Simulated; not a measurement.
# Ir2Sn7CrLi2, PBE: a self-consistent calculation at fixed positions

Program: an electronic-structure code (development build), plane waves with its own PAW datasets. The cell is a crystal's, with a point defect. It was generated, and needn't be a real material.

## Input

Lengths are in Å, energies in eV and positions fractional. Keys for the starting density, mixing and convergence are left out.

```yaml
crystal:
  lattice:
    - [-0.104306, 6.601046, -0.032685]
    - [6.493161, -0.104306, -0.135178]
    - [3.310657, 3.276474, -5.716299]
  atoms:
    - { symbol: Ir, position: [0.244297, 0.240539, 0.501572], spin: 1.0 }
    - { symbol: Ir, position: [0.748148, 0.757586, 0.497037], spin: -1.0 }
    - { symbol: Sn, position: [0.698389, 0.531308, 0.268984] }
    - { symbol: Sn, position: [0.528235, 0.027407, 0.271486] }
    - { symbol: Sn, position: [0.016684, 0.197054, 0.280243] }
    - { symbol: Sn, position: [0.219604, 0.710497, 0.266075] }
    - { symbol: Sn, position: [0.801122, 0.297298, 0.731798] }
    - { symbol: Sn, position: [0.9717, 0.806186, 0.723832] }
    - { symbol: Cr, position: [0.48552, 0.989369, 0.724037], spin: -3.0 }
    - { symbol: Sn, position: [0.290676, 0.485938, 0.736931] }
    - { symbol: Li, position: [0.995357, 0.010746, 0.993804] }
    - { symbol: Li, position: [0.502918, 0.493034, 0.003178] }
kpoints:
  mp_grid: { grid: [3, 3, 3], shift: [0.5, 0.5, 0.5] }
magnetization:
  spin_polarized: true
scf:
  occupations: { method: fermi_dirac }
hamiltonian:
  pseudopotentials: { kind: paw }
  xc: pbe
basis:
  ecutwfc: 420
```

## Result

- Free energy: -69828.9046 eV per cell, -5819.0754 eV per atom (its zero depends on the PAW datasets)
- Energy extrapolated to zero smearing: -69828.8286 eV per cell
- Valence electrons: 152
- k-points at the start of the run: 14
- Spin: collinear
- Total spin moment of the cell: about -3.8 μB

Electrons near each atom are the smooth valence density's integral over a sphere (radii in Å: Ir 1.40, Sn 1.40, Cr 1.40, Li 1.40). The spheres may overlap, only waves up to 11 Å⁻¹ are summed, and the values aren't ionic charges. The spin moments are the program's own, from other spheres that don't overlap.

| Atom | Electrons | Spin moment, μB |
|---|---|---|
| Ir 1 | 16.08 | 0.00 |
| Ir 2 | 16.07 | 0.00 |
| Sn 3 | 12.29 | 0.01 |
| Sn 4 | 12.34 | 0.01 |
| Sn 5 | 12.37 | 0.00 |
| Sn 6 | 12.29 | 0.03 |
| Sn 7 | 12.30 | 0.04 |
| Sn 8 | 12.37 | 0.00 |
| Cr 9 | 12.94 | -3.55 |
| Sn 10 | 12.28 | 0.00 |
| Li 11 | 2.91 | 0.00 |
| Li 12 | 2.90 | -0.01 |

Long-wave Fourier components of the smooth valence density, as its integral over the cell times exp(-iG·r), in electrons:

| h k l | d, Å | Re | Im |
|---|---|---|---|
| 0 1 1 | 5.724 | -1.86 | 0.40 |
| 1 0 1 | 5.720 | -0.71 | 1.04 |
| 1 0 0 | 5.665 | -1.02 | 1.30 |
| 0 0 1 | 5.628 | -36.6 | 0.54 |
| 0 1 0 | 5.521 | 3.79 | -0.12 |
| 1 -1 0 | 4.702 | 6.69 | 2.50 |
| 1 1 1 | 4.553 | 5.85 | -0.74 |
| 1 -1 -1 | 3.649 | -16.8 | 1.30 |
| 1 1 2 | 3.605 | -16.3 | -0.16 |
| 1 -1 1 | 3.569 | -16.4 | -2.16 |
| 1 1 0 | 3.478 | -15.3 | -0.54 |
| 0 1 2 | 3.308 | 1.17 | -1.56 |
| 2 0 1 | 3.299 | -4.43 | 2.78 |
| 1 0 2 | 3.277 | 1.97 | 0.42 |

This state isn't known to be the ground state.
